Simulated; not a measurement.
# ZnPtC6N6, a composed functional: a self-consistent calculation at fixed positions

Program: an electronic-structure code (development build), plane waves with its own PAW datasets. The cell is strained, with displaced atoms. It was generated, and needn't be a real material.

## Input

Lengths are in Å, energies in eV and positions fractional. Keys for the starting density, mixing and convergence are left out.

```yaml
crystal:
  lattice:
    - [-0.04376711, 5.21037933, 5.15580569]
    - [5.45770268, -0.05544727, 5.16748585]
    - [5.50595951, 5.27031633, -0.1037041]
  atoms:
    - { symbol: Zn, position: [0.49283098, 0.50100169, 0.50088975] }
    - { symbol: Pt, position: [0.9939421, 0.99945986, 0.00287493] }
    - { symbol: C, position: [0.1875761, 0.21392841, 0.79960267] }
    - { symbol: C, position: [0.79522163, 0.81240461, 0.20768833] }
    - { symbol: C, position: [0.80018528, 0.19998254, 0.19421168] }
    - { symbol: C, position: [0.18832887, 0.80146546, 0.81455868] }
    - { symbol: C, position: [0.18877656, 0.80042772, 0.20041342] }
    - { symbol: C, position: [0.80932907, 0.1937328, 0.81128901] }
    - { symbol: "N", position: [0.29080112, 0.29850847, 0.70611848] }
    - { symbol: "N", position: [0.69528773, 0.70153671, 0.2996676] }
    - { symbol: "N", position: [0.71043492, 0.29838403, 0.28906295] }
    - { symbol: "N", position: [0.29017853, 0.72239059, 0.68701768] }
    - { symbol: "N", position: [0.29540322, 0.70574774, 0.2933547] }
    - { symbol: "N", position: [0.68981896, 0.28785838, 0.7165276] }
kpoints:
  mp_grid: { grid: [3, 3, 3], shift: [0.5, 0.5, 0.5] }
magnetization:
  spin_polarized: false
scf:
  occupations: { method: fermi_dirac }
  lower_state_search: "off"
hamiltonian:
  pseudopotentials: { kind: paw }
  xc: { exchange: { b88: 0.81, rpw86: 0.19 }, correlation: lyp }
basis:
  ecutwfc: 420
```

## Result

- Free energy: -19712.1484 eV per cell, -1408.0106 eV per atom (its zero depends on the PAW datasets)
- Energy extrapolated to zero smearing: -19712.1484 eV per cell
- Valence electrons: 84
- k-points at the start of the run: 14
- Spin: not polarised

Electrons near each atom are the smooth valence density's integral over a sphere (radii in Å: Zn 1.40, Pt 1.40, C 1.06, N 1.02). The spheres may overlap, only waves up to 11 Å⁻¹ are summed, and the values aren't ionic charges.

| Atom | Electrons |
|---|---|
| Zn 1 | 11.29 |
| Pt 2 | 17.45 |
| C 3 | 5.39 |
| C 4 | 4.91 |
| C 5 | 4.99 |
| C 6 | 4.62 |
| C 7 | 5.10 |
| C 8 | 4.81 |
| N 9 | 5.83 |
| N 10 | 5.48 |
| N 11 | 5.56 |
| N 12 | 5.31 |
| N 13 | 5.62 |
| N 14 | 5.38 |

Long-wave Fourier components of the smooth valence density, as its integral over the cell times exp(-iG·r), in electrons:

| h k l | d, Å | Re | Im |
|---|---|---|---|
| 0 0 1 | 6.231 | 4.01 | -0.53 |
| 0 1 0 | 6.157 | 4.13 | 0.06 |
| 1 0 0 | 6.134 | 4.07 | 0.07 |
| 1 1 1 | 6.068 | 3.74 | -0.36 |
| 0 1 1 | 5.503 | 44.0 | -1.33 |
| 1 0 1 | 5.267 | 43.6 | 1.87 |
| 1 1 0 | 5.212 | 43.3 | 1.18 |
| 1 0 -1 | 3.817 | 13.8 | 1.55 |
| 1 1 2 | 3.806 | 14.3 | -0.28 |
| 1 -1 0 | 3.804 | 13.5 | 1.27 |
| 1 2 1 | 3.752 | 13.6 | 1.86 |
| 0 1 -1 | 3.746 | 13.0 | -1.14 |
| 2 1 1 | 3.665 | 14.2 | 0.81 |
| 0 1 2 | 3.312 | 3.54 | 0.43 |

This state isn't known to be the ground state.
